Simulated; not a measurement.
# Ni2HoSi2, r2SCAN +U: a self-consistent calculation at fixed positions

Program: an electronic-structure code (development build), plane waves with its own PAW datasets. The cell is a known structure type with other elements put in, then strained and with its atoms displaced. It was generated, and needn't be a real material.

## Input

Lengths are in Å, energies in eV and positions fractional. Keys for the starting density, mixing and convergence are left out.

```yaml
crystal:
  lattice:
    - [-0.071161, 4.101923, -0.037856]
    - [4.162811, -0.071161, -0.011383]
    - [2.059051, 2.059366, -4.773507]
  atoms:
    - { symbol: Ni, position: [0.691803, 0.261992, 0.530326] }
    - { symbol: Ni, position: [0.264248, 0.771822, 0.510977] }
    - { symbol: Ho, position: [0.015205, 0.987359, 0.019749] }
    - { symbol: Si, position: [0.311573, 0.382527, 0.283895] }
    - { symbol: Si, position: [0.538575, 0.540489, 0.80873] }
kpoints:
  mp_grid: { grid: [5, 5, 4], shift: [0.0, 0.0, 0.0] }
magnetization:
  spin_polarized: false
scf:
  occupations: { method: fermi_dirac }
hamiltonian:
  pseudopotentials: { kind: paw }
  xc: r2scan
  hubbard:
    projectors: all-electron-ortho-atomic
    sites: [{ species: Ho, l: f, u_eff: 4.99 }]
basis:
  ecutwfc: 500
```

## Result

- Free energy: -24298.0342 eV per cell, -4859.6068 eV per atom (its zero depends on the PAW datasets)
- Energy extrapolated to zero smearing: -24297.9542 eV per cell
- Valence electrons: 65
- k-points at the start of the run: 51
- Spin: not polarised

Electrons near each atom are the smooth valence density's integral over a sphere (radii in Å: Ni 1.38, Ho 1.40, Si 1.40). The spheres may overlap, only waves up to 11 Å⁻¹ are summed, and the values aren't ionic charges.

| Atom | Electrons |
|---|---|
| Ni 1 | 17.87 |
| Ni 2 | 17.79 |
| Ho 3 | 18.85 |
| Si 4 | 3.69 |
| Si 5 | 3.72 |

Eigenvalues of the Hubbard occupation matrices (for one spin):

- Ho 3 4f: 0.01 0.14 1.00 1.00 1.00 1.00 1.00

Long-wave Fourier components of the smooth valence density, as the integral over the cell of the density times exp(-iG·r), in electrons:

| h k l | d, Å | Re | Im |
|---|---|---|---|
| 0 0 1 | 4.748 | -14.3 | 1.90 |
| 0 1 1 | 3.820 | 14.4 | -0.81 |
| 0 1 0 | 3.803 | 13.2 | 0.34 |
| 1 0 1 | 3.790 | 17.5 | -3.84 |
| 1 0 0 | 3.739 | 6.16 | -3.68 |
| 1 -1 0 | 2.972 | -10.7 | -8.33 |
| 1 1 1 | 2.871 | -11.6 | 1.56 |
| 1 -1 1 | 2.530 | 36.1 | -0.68 |
| 1 0 2 | 2.528 | 9.21 | -3.71 |
| 0 1 2 | 2.527 | 10.3 | -1.43 |
| 0 1 -1 | 2.512 | 9.53 | 2.52 |
| 1 -1 -1 | 2.509 | 33.8 | 8.08 |
| 1 0 -1 | 2.483 | 18.7 | 2.58 |
| 1 1 2 | 2.476 | 34.6 | -8.61 |

This state isn't known to be the ground state. Spin polarisation was switched off, and a magnetic state may lie much lower.
